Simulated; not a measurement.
# PuPd3, PBE +U: a self-consistent calculation at fixed positions

Program: an electronic-structure code (development build), plane waves with its own PAW datasets. The cell matches entry 1523567 of the Crystallography Open Database, at 1.050 times its volume per atom.

## Input

Lengths are in Å, energies in eV and positions fractional. Keys for the starting density, mixing and convergence are left out.

```yaml
crystal:
  lattice:
    - [4.16202988, 0.0, 0.0]
    - [0.0, 4.16202988, 0.0]
    - [0.0, 0.0, 4.16202988]
  atoms:
    - { symbol: Pu, position: [0.0, 0.0, 0.0], spin: 5.0 }
    - { symbol: Pd, position: [0.0, 0.5, 0.5], spin: -1.0 }
    - { symbol: Pd, position: [0.5, 0.0, 0.5], spin: 1.0 }
    - { symbol: Pd, position: [0.5, 0.5, 0.0], spin: -1.0 }
kpoints:
  mp_grid: { grid: [4, 4, 4], shift: [0.0, 0.0, 0.0] }
magnetization:
  spin_polarized: true
scf:
  occupations: { method: fermi_dirac, width: 0.099 }
hamiltonian:
  pseudopotentials: { kind: paw }
  xc: pbe
  hubbard:
    projectors: all-electron-ortho-atomic
    sites: [{ species: Pu, l: f, u_eff: 2.7 }]
basis:
  ecutwfc: 420
```

## Result

- Free energy: -35992.0234 eV per cell, -8998.0059 eV per atom (its zero depends on the PAW datasets)
- Energy extrapolated to zero smearing: -35992.0091 eV per cell
- Valence electrons: 70
- k-points at the start of the run: 36 (the crystal's symmetry wasn't imposed)
- Spin: collinear
- Total spin moment of the cell: about 5.1 μB

Electrons near each atom are the smooth valence density's integral over a sphere (radii in Å: Pu 1.40, Pd 1.40). The spheres may overlap, only waves up to 11 Å⁻¹ are summed, and the values aren't ionic charges. The spin moments are the program's own, from other spheres that don't overlap.

| Atom | Electrons | Spin moment, μB |
|---|---|---|
| Pu 1 | 13.34 | 4.74 |
| Pd 2 | 17.33 | 0.00 |
| Pd 3 | 17.33 | 0.00 |
| Pd 4 | 17.33 | 0.00 |

Eigenvalues of the Hubbard occupation matrices (spin up; spin down):

- Pu 1 5f: 0.04 0.05 0.98 0.98 0.99 0.99 0.99; 0.01 0.01 0.02 0.02 0.02 0.02 0.03

Long-wave Fourier components of the smooth valence density, as the integral over the cell of the density times exp(-iG·r), in electrons:

| h k l | d, Å | Re | Im |
|---|---|---|---|
| 0 0 1 | 4.162 | -3.87 | 0.00 |
| 0 1 0 | 4.162 | -3.87 | 0.00 |
| 1 0 0 | 4.162 | -3.87 | 0.00 |
| 0 1 1 | 2.943 | -4.24 | 0.00 |
| 0 1 -1 | 2.943 | -4.22 | 0.00 |
| 1 0 1 | 2.943 | -4.24 | 0.00 |
| 1 0 -1 | 2.943 | -4.22 | 0.00 |
| 1 1 0 | 2.943 | -4.24 | 0.00 |
| 1 -1 0 | 2.943 | -4.22 | 0.00 |
| 1 1 1 | 2.403 | 33.4 | 0.00 |
| 1 1 -1 | 2.403 | 33.5 | 0.00 |
| 1 -1 1 | 2.403 | 33.5 | 0.00 |
| 1 -1 -1 | 2.403 | 33.5 | 0.00 |
| 0 0 2 | 2.081 | 27.4 | 0.00 |

A later search on this cell and these settings reached a lower state, so the state above isn't the ground state. An open f shell has many self-consistent states, and a run often ends in a higher one.
